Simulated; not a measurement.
# Sr4Bi2, PBE with spin-orbit coupling: a self-consistent calculation at fixed positions

Program: an electronic-structure code (development build), plane waves with its own PAW datasets. The cell is strained, with displaced atoms. It was generated, and needn't be a real material.

## Input

Lengths are in Å, energies in eV and positions fractional. Keys for the starting density, mixing and convergence are left out.

```yaml
crystal:
  lattice:
    - [-0.046502, 4.87823, 0.043275]
    - [5.034337, -0.046502, 0.034575]
    - [2.432911, 2.339507, -8.945784]
  atoms:
    - { symbol: Sr, position: [0.54116, 0.925762, 0.005934] }
    - { symbol: Sr, position: [0.986987, 0.543093, 0.945926] }
    - { symbol: Sr, position: [0.413487, 0.290058, 0.338972] }
    - { symbol: Sr, position: [0.686105, 0.799994, 0.650519] }
    - { symbol: Bi, position: [0.092949, 0.104247, 0.7351] }
    - { symbol: Bi, position: [0.811591, 0.899563, 0.271345] }
kpoints:
  mp_grid: { grid: [4, 4, 2], shift: [0.5, 0.5, 0.0] }
magnetization:
  noncollinear: true
  spin_orbit: true
scf:
  occupations: { method: fermi_dirac }
hamiltonian:
  pseudopotentials: { kind: paw_fr }
  xc: pbe
basis:
  ecutwfc: 420
```

## Result

- Free energy: -39057.8898 eV per cell, -6509.6483 eV per atom (its zero depends on the PAW datasets)
- Energy extrapolated to zero smearing: -39057.8507 eV per cell
- Valence electrons: 70
- k-points at the start of the run: 16
- Spin: spinor wavefunctions, with every site's spin moment under 0.01 μB

Electrons near each atom are the smooth valence density's integral over a sphere (radii in Å: Sr 1.40, Bi 1.40). The spheres may overlap, only waves up to 11 Å⁻¹ are summed, and the values aren't ionic charges.

| Atom | Electrons |
|---|---|
| Sr 1 | 8.16 |
| Sr 2 | 8.17 |
| Sr 3 | 8.07 |
| Sr 4 | 8.11 |
| Bi 5 | 13.17 |
| Bi 6 | 13.08 |

Long-wave Fourier components of the smooth valence density, as its integral over the cell times exp(-iG·r), in electrons:

| h k l | d, Å | Re | Im |
|---|---|---|---|
| 0 0 1 | 8.983 | 4.32 | 2.37 |
| 0 1 0 | 4.864 | 18.5 | 4.72 |
| 0 1 1 | 4.829 | -0.49 | 4.90 |
| 1 0 0 | 4.728 | 5.41 | 9.42 |
| 1 0 1 | 4.686 | 11.4 | 10.2 |
| 0 0 2 | 4.492 | -14.9 | 4.32 |
| 0 1 -1 | 3.880 | -4.46 | 3.10 |
| 0 1 2 | 3.827 | -7.96 | -1.49 |
| 1 0 -1 | 3.815 | -5.20 | -9.40 |
| 1 0 2 | 3.750 | -5.85 | -0.87 |
| 1 -1 0 | 3.536 | 16.2 | 7.11 |
| 1 1 1 | 3.470 | 15.7 | -2.28 |
| 1 -1 -1 | 3.294 | -13.1 | 0.92 |
| 1 -1 1 | 3.287 | -15.3 | 0.95 |

This state isn't known to be the ground state.
